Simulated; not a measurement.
# V2Pb2O6, PBE +U: a self-consistent calculation at fixed positions

Program: an electronic-structure code (development build), plane waves with its own PAW datasets. The cell matches entry 4000425 of the Crystallography Open Database, at 0.986 times its volume per atom.

## Input

Lengths are in Å, energies in eV and positions fractional. Keys for the starting density, mixing and convergence are left out.

```yaml
crystal:
  lattice:
    - [3.78222, 3.78222, 0.0]
    - [0.0, 3.78222, 4.64838675]
    - [3.78222, 0.0, 4.64838675]
  atoms:
    - { symbol: V, position: [0.0, 0.0, 0.0], spin: 2.0 }
    - { symbol: V, position: [0.5, 0.5, 0.5], spin: -2.0 }
    - { symbol: Pb, position: [0.2146, 0.2854, 0.2854] }
    - { symbol: Pb, position: [0.7146, 0.7854, 0.7854] }
    - { symbol: O, position: [0.3097, 0.6903, 0.1903] }
    - { symbol: O, position: [0.8097, 0.1903, 0.6903] }
    - { symbol: O, position: [0.3097, 0.1903, 0.6903] }
    - { symbol: O, position: [0.8097, 0.6903, 0.1903] }
    - { symbol: O, position: [0.321, 0.679, 0.679] }
    - { symbol: O, position: [0.821, 0.179, 0.179] }
kpoints:
  mp_grid: { grid: [4, 4, 4], shift: [0.0, 0.0, 0.0] }
magnetization:
  spin_polarized: true
scf:
  occupations: { method: fermi_dirac }
hamiltonian:
  pseudopotentials: { kind: paw }
  xc: pbe
  hubbard:
    projectors: all-electron-ortho-atomic
    sites: [{ species: V, l: d, u_eff: 1.58 }]
basis:
  ecutwfc: 420
```

## Result

- Free energy: -33043.3561 eV per cell, -3304.3356 eV per atom (its zero depends on the PAW datasets)
- Energy extrapolated to zero smearing: -33043.3551 eV per cell
- Valence electrons: 90
- k-points at the start of the run: 13
- Spin: collinear
- Total spin moment of the cell: about 0.0 μB

Electrons near each atom are the smooth valence density's integral over a sphere (radii in Å: V 1.40, Pb 1.40, O 0.95). The spheres may overlap, only waves up to 11 Å⁻¹ are summed, and the values aren't ionic charges. The spin moments are the program's own, from other spheres that don't overlap.

| Atom | Electrons | Spin moment, μB |
|---|---|---|
| V 1 | 13.50 | 0.68 |
| V 2 | 13.50 | -0.68 |
| Pb 3 | 11.96 | 0.00 |
| Pb 4 | 11.96 | 0.00 |
| O 5 | 5.72 | 0.00 |
| O 6 | 5.72 | 0.00 |
| O 7 | 5.72 | 0.00 |
| O 8 | 5.72 | 0.00 |
| O 9 | 5.70 | 0.06 |
| O 10 | 5.70 | -0.06 |

Long-wave Fourier components of the smooth valence density, as its integral over the cell times exp(-iG·r), in electrons:

| h k l | d, Å | Re | Im |
|---|---|---|---|
| 0 1 1 | 4.648 | 11.1 | 15.1 |
| 1 0 1 | 3.782 | 10.5 | 0.00 |
| 1 1 0 | 3.782 | 10.5 | 0.00 |
| 1 0 -1 | 2.934 | 23.9 | 13.2 |
| 1 1 2 | 2.934 | 23.9 | -13.2 |
| 1 2 1 | 2.934 | 23.9 | -13.2 |
| 1 -1 0 | 2.934 | 23.9 | 13.2 |
| 0 1 -1 | 2.674 | 19.8 | 0.00 |
| 2 1 1 | 2.674 | 19.8 | 0.00 |
| 0 2 2 | 2.324 | 19.9 | 13.3 |
| 0 0 2 | 2.318 | -11.8 | -11.0 |
| 0 2 0 | 2.318 | -11.8 | -11.0 |
| 2 0 0 | 2.318 | -11.8 | 11.0 |
| 2 2 2 | 2.318 | -11.8 | -11.0 |

This state isn't known to be the ground state.
